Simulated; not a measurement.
# Sb2Ti2Na2O, revPBE +U: a self-consistent calculation at fixed positions

Program: an electronic-structure code (development build), plane waves with its own PAW datasets. The cell is a crystal's, with a point defect. It was generated, and needn't be a real material.

## Input

Lengths are in Å, energies in eV and positions fractional. Keys for the starting density, mixing and convergence are left out.

```yaml
crystal:
  lattice:
    - [-0.046422, 4.15565, 0.022192]
    - [4.19148, -0.046422, -0.070029]
    - [2.212144, 2.01037, -8.522054]
  symmetry: { detect: false, time_reversal: true }
  atoms:
    - { symbol: Sb, position: [0.141427, 0.121494, 0.755108] }
    - { symbol: Ti, position: [0.879092, 0.866923, 0.229703], spin: 1.0 }
    - { symbol: Na, position: [0.325734, 0.316217, 0.363684] }
    - { symbol: Na, position: [0.673257, 0.697787, 0.636744] }
    - { symbol: Ti, position: [0.522649, 0.980231, 0.005287], spin: 1.0 }
    - { symbol: Sb, position: [0.993328, 0.48168, 0.007386] }
    - { symbol: O, position: [0.525501, 0.51129, 0.999256] }
kpoints:
  mp_grid: { grid: [5, 5, 2], shift: [0.5, 0.0, 0.5] }
magnetization:
  spin_polarized: true
  magnetic_field: -9.02
scf:
  occupations: { method: fermi_dirac }
  lower_state_search: standard
hamiltonian:
  pseudopotentials: { kind: paw }
  xc: revpbe
  hubbard:
    projectors: all-electron-ortho-atomic
    sites: [{ species: Ti, l: d, u: 5.38, j: 0.52 }]
basis:
  ecutwfc: 420
```

## Result

- Free energy: -21524.2879 eV per cell, -3074.8983 eV per atom (its zero depends on the PAW datasets)
- Energy extrapolated to zero smearing: -21524.2486 eV per cell
- Valence electrons: 78
- k-points at the start of the run: 25
- Spin: collinear
- Total spin moment of the cell: about -1.7 μB

Electrons near each atom are the smooth valence density's integral over a sphere (radii in Å: Sb 1.40, Ti 1.40, Na 1.40, O 0.95). The spheres may overlap, only waves up to 11 Å⁻¹ are summed, and the values aren't ionic charges. The spin moments are the program's own, from other spheres that don't overlap.

| Atom | Electrons | Spin moment, μB |
|---|---|---|
| Sb 1 | 13.23 | -0.05 |
| Ti 2 | 10.90 | -2.08 |
| Na 3 | 8.32 | -0.08 |
| Na 4 | 8.29 | -0.02 |
| Ti 5 | 11.09 | 1.06 |
| Sb 6 | 13.48 | -0.01 |
| O 7 | 5.85 | -0.02 |

Long-wave Fourier components of the smooth valence density, as its integral over the cell times exp(-iG·r), in electrons:

| h k l | d, Å | Re | Im |
|---|---|---|---|
| 0 0 1 | 8.494 | 21.4 | 1.89 |
| 0 0 2 | 4.247 | 2.98 | -3.32 |
| 0 1 1 | 4.099 | 1.30 | 3.36 |
| 1 0 0 | 4.045 | 3.66 | 0.07 |
| 0 1 0 | 4.036 | 1.54 | -0.52 |
| 1 0 1 | 4.027 | 7.29 | 3.32 |
| 0 1 2 | 3.422 | -3.36 | 0.04 |
| 1 0 -1 | 3.366 | -1.39 | 2.80 |
| 1 0 2 | 3.334 | 0.63 | 2.80 |
| 0 1 -1 | 3.316 | -4.99 | -1.70 |
| 1 -1 0 | 2.983 | 17.9 | 1.17 |
| 1 1 1 | 2.918 | 17.4 | -1.99 |
| 1 -1 -1 | 2.842 | -17.7 | -0.38 |
| 0 0 3 | 2.831 | 27.0 | -3.77 |

This state isn't known to be the ground state.
